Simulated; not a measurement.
# Sr2Mn2Sb2F2, PBE with spin-orbit coupling: a self-consistent calculation at fixed positions

Program: an electronic-structure code (development build), plane waves with its own PAW datasets. The cell is a known structure type with other elements put in, then strained and with its atoms displaced. It was generated, and needn't be a real material.

## Input

Lengths are in Å, energies in eV and positions fractional. Keys for the starting density, mixing and convergence are left out.

```yaml
crystal:
  lattice:
    - [4.311981, -0.016359, -0.001978]
    - [-0.016359, 4.345618, -0.035076]
    - [-0.004208, -0.074608, 8.86618]
  atoms:
    - { symbol: Sr, position: [0.256707, 0.261912, 0.354859] }
    - { symbol: Sr, position: [0.761371, 0.744892, 0.639362] }
    - { symbol: Mn, position: [0.240068, 0.749274, 0.996831], spin: 4.5, spin_axis: [-0.00047, -0.00841, 0.99996] }
    - { symbol: Mn, position: [0.74228, 0.254429, 0.001755], spin: -4.5, spin_axis: [-0.00047, -0.00841, 0.99996] }
    - { symbol: Sb, position: [0.248973, 0.256056, 0.813461] }
    - { symbol: Sb, position: [0.748118, 0.741577, 0.1817] }
    - { symbol: F, position: [0.254584, 0.749642, 0.495225] }
    - { symbol: F, position: [0.750821, 0.254113, 0.500763] }
kpoints:
  mp_grid: { grid: [4, 4, 2], shift: [0.0, 0.5, 0.5] }
magnetization:
  noncollinear: true
  spin_orbit: true
scf:
  occupations: { method: fermi_dirac, width: 0.041 }
hamiltonian:
  pseudopotentials: { kind: paw_fr }
  xc: pbe
basis:
  ecutwfc: 420
```

## Result

- Free energy: -29486.2471 eV per cell, -3685.7809 eV per atom (its zero depends on the PAW datasets)
- Energy extrapolated to zero smearing: -29486.2470 eV per cell
- Valence electrons: 94
- k-points at the start of the run: 32
- Spin: spinor wavefunctions
- Total spin moment of the cell: about (0.0, 0.0, 0.0) μB

Electrons near each atom are the smooth valence density's integral over a sphere (radii in Å: Sr 1.40, Mn 1.40, Sb 1.40, F 0.96). The spheres may overlap, only waves up to 11 Å⁻¹ are summed, and the values aren't ionic charges. The spin moments are the program's own, under a smooth weight round each atom that overlaps its neighbours', so an atom can show some of a neighbour's spin and they needn't add up to the total.

| Atom | Electrons | Spin moment (x, y, z), μB |
|---|---|---|
| Sr 1 | 8.04 | 0.00, 0.00, 0.00 |
| Sr 2 | 8.04 | 0.00, 0.00, 0.00 |
| Mn 3 | 14.19 | 0.02, -0.58, 3.38 |
| Mn 4 | 14.19 | -0.02, 0.57, -3.38 |
| Sb 5 | 13.33 | 0.00, 0.00, 0.00 |
| Sb 6 | 13.35 | 0.00, 0.00, 0.00 |
| F 7 | 6.72 | 0.00, 0.00, -0.01 |
| F 8 | 6.72 | 0.00, 0.00, 0.01 |

Long-wave Fourier components of the smooth valence density, as its integral over the cell times exp(-iG·r), in electrons:

| h k l | d, Å | Re | Im |
|---|---|---|---|
| 0 0 1 | 8.865 | 15.0 | -0.07 |
| 0 0 2 | 4.433 | 19.0 | -0.04 |
| 0 1 0 | 4.345 | -2.33 | 0.01 |
| 1 0 0 | 4.312 | 0.15 | 0.00 |
| 0 1 -1 | 3.927 | -10.5 | -0.23 |
| 1 0 -1 | 3.879 | -10.4 | -0.60 |
| 0 1 1 | 3.877 | 9.99 | 0.47 |
| 1 0 1 | 3.876 | 10.7 | 0.88 |
| 0 1 -2 | 3.129 | -21.8 | 0.82 |
| 1 0 -2 | 3.092 | -23.8 | 1.16 |
| 1 0 2 | 3.089 | 23.8 | 0.39 |
| 0 1 2 | 3.078 | 21.8 | 0.66 |
| 1 -1 0 | 3.072 | -4.44 | -1.66 |
| 1 1 0 | 3.049 | 4.54 | 1.03 |

This state isn't known to be the ground state.
